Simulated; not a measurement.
# MoC4N4, HSE06: a self-consistent calculation at fixed positions

Program: an electronic-structure code (development build), plane waves with its own PAW datasets. The system is an isolated atom, molecule or cluster in a periodic box.

## Input

Lengths are in Å, energies in eV and positions fractional. Keys for the starting density, mixing and convergence are left out.

```yaml
crystal:
  lattice:
    - [12.061415, 0.0, 0.0]
    - [0.0, 12.061415, 0.0]
    - [0.0, 0.0, 12.061415]
  atoms:
    - { symbol: Mo, position: [0.5, 0.5, 0.5], spin: 2 }
    - { symbol: C, position: [0.609237174, 0.609237174, 0.609237174] }
    - { symbol: "N", position: [0.664763522, 0.664763522, 0.664763522] }
    - { symbol: C, position: [0.609237174, 0.390762826, 0.390762826] }
    - { symbol: "N", position: [0.664763522, 0.335236478, 0.335236478] }
    - { symbol: C, position: [0.390762826, 0.609237174, 0.390762826] }
    - { symbol: "N", position: [0.335236478, 0.664763522, 0.335236478] }
    - { symbol: C, position: [0.390762826, 0.390762826, 0.609237174] }
    - { symbol: "N", position: [0.335236478, 0.335236478, 0.664763522] }
kpoints:
  mp_grid: { grid: [1, 1, 1], shift: [0, 0, 0] }
magnetization:
  spin_polarized: true
scf:
  occupations: { method: fermi_dirac }
hamiltonian:
  pseudopotentials: { kind: paw }
  xc: hse06
basis:
  ecutwfc: 420
```

## Result

- Free energy: -7486.4892 eV per cell, -831.8321 eV per atom (its zero depends on the PAW datasets)
- Valence electrons: 50
- k-points at the start of the run: 1
- Spin: collinear
- Total spin moment of the cell: about 2.0 μB

Electrons near each atom are the smooth valence density's integral over a sphere (radii in Å: Mo 1.40, C 1.06, N 1.02). The spheres may overlap, only waves up to 11 Å⁻¹ are summed, and the values aren't ionic charges. The spin moments are the program's own, from other spheres that don't overlap.

| Atom | Electrons | Spin moment, μB |
|---|---|---|
| Mo 1 | 12.06 | 1.43 |
| C 2 | 4.57 | -0.03 |
| N 3 | 5.19 | 0.03 |
| C 4 | 4.57 | -0.03 |
| N 5 | 5.19 | 0.03 |
| C 6 | 4.57 | -0.03 |
| N 7 | 5.19 | 0.03 |
| C 8 | 4.57 | -0.03 |
| N 9 | 5.19 | 0.03 |

Long-wave Fourier components of the smooth valence density, as its integral over the cell times exp(-iG·r), in electrons:

| h k l | d, Å | Re | Im |
|---|---|---|---|
| 0 0 1 | 12.061 | -34.9 | 0.00 |
| 0 1 0 | 12.061 | -34.9 | 0.00 |
| 1 0 0 | 12.061 | -34.9 | 0.00 |
| 0 1 1 | 8.529 | 26.2 | 0.00 |
| 0 1 -1 | 8.529 | 26.2 | 0.00 |
| 1 0 1 | 8.529 | 26.2 | 0.00 |
| 1 0 -1 | 8.529 | 26.2 | 0.00 |
| 1 1 0 | 8.529 | 26.2 | 0.00 |
| 1 -1 0 | 8.529 | 26.2 | 0.00 |
| 1 1 1 | 6.964 | -20.9 | -15.8 |
| 1 1 -1 | 6.964 | -20.9 | 15.8 |
| 1 -1 1 | 6.964 | -20.9 | 15.8 |
| 1 -1 -1 | 6.964 | -20.9 | -15.8 |
| 0 0 2 | 6.031 | 5.14 | 0.00 |

This state isn't known to be the ground state.
